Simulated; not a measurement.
# Co2As2, PBE +U: a self-consistent calculation at fixed positions

Program: an electronic-structure code (development build), plane waves with its own PAW datasets. The cell is a known structure type with other elements put in, at an estimated volume. It was generated, and needn't be a real material.

## Input

Lengths are in Å, energies in eV and positions fractional. Keys for the starting density, mixing and convergence are left out.

```yaml
crystal:
  lattice:
    - [5.03794736, 2.51897368, 2.51897368]
    - [2.51897368, 5.03794736, 2.51897368]
    - [2.51897368, 2.51897368, 5.03794736]
  atoms:
    - { symbol: Co, position: [0.0, 0.0, 0.0], spin: 4.0 }
    - { symbol: Co, position: [0.5, 0.5, 0.5], spin: 4.0 }
    - { symbol: As, position: [0.25, 0.25, 0.25] }
    - { symbol: As, position: [0.75, 0.75, 0.75] }
kpoints:
  mp_grid: { grid: [6, 6, 6], shift: [0.0, 0.0, 0.0] }
magnetization:
  spin_polarized: true
scf:
  occupations: { method: fermi_dirac, width: 0.0129 }
hamiltonian:
  pseudopotentials: { kind: paw }
  xc: pbe
  hubbard:
    projectors: all-electron-ortho-atomic
    sites: [{ species: Co, l: d, u_eff: 6.05 }]
basis:
  ecutwfc: 420
```

## Result

- Free energy: -19958.3364 eV per cell, -4989.5841 eV per atom (its zero depends on the PAW datasets)
- Energy extrapolated to zero smearing: -19958.3360 eV per cell
- Valence electrons: 64
- k-points at the start of the run: 112 (the crystal's symmetry wasn't imposed)
- Spin: collinear
- Total spin moment of the cell: about 3.7 μB

Electrons near each atom are the smooth valence density's integral over a sphere (radii in Å: Co 1.39, As 1.40). The spheres may overlap, only waves up to 11 Å⁻¹ are summed, and the values aren't ionic charges. The spin moments are the program's own, from other spheres that don't overlap.

| Atom | Electrons | Spin moment, μB |
|---|---|---|
| Co 1 | 16.56 | 1.93 |
| Co 2 | 16.56 | 1.93 |
| As 3 | 14.16 | -0.11 |
| As 4 | 14.16 | -0.11 |

Long-wave Fourier components of the smooth valence density, as the integral over the cell of the density times exp(-iG·r), in electrons:

| h k l | d, Å | Re | Im |
|---|---|---|---|
| 0 1 0 | 3.038 | 0.02 | 0.00 |
| 1 0 0 | 3.038 | -0.02 | 0.00 |
| 0 1 1 | 2.909 | 5.10 | 0.00 |
| 1 0 1 | 2.909 | 5.10 | 0.00 |
| 1 1 0 | 2.909 | 5.09 | 0.00 |
| 2 2 2 | 2.909 | 5.10 | 0.00 |
| 1 1 2 | 2.519 | 40.4 | 0.00 |
| 1 2 1 | 2.519 | 40.3 | 0.00 |
| 2 1 1 | 2.519 | 40.3 | 0.00 |
| 2 3 2 | 1.939 | 0.09 | 0.00 |
| 3 2 2 | 1.939 | -0.09 | 0.00 |
| 0 1 -1 | 1.781 | 29.9 | 0.00 |
| 1 0 -1 | 1.781 | 29.9 | 0.00 |
| 1 -1 0 | 1.781 | 29.9 | 0.00 |

This state isn't known to be the ground state.
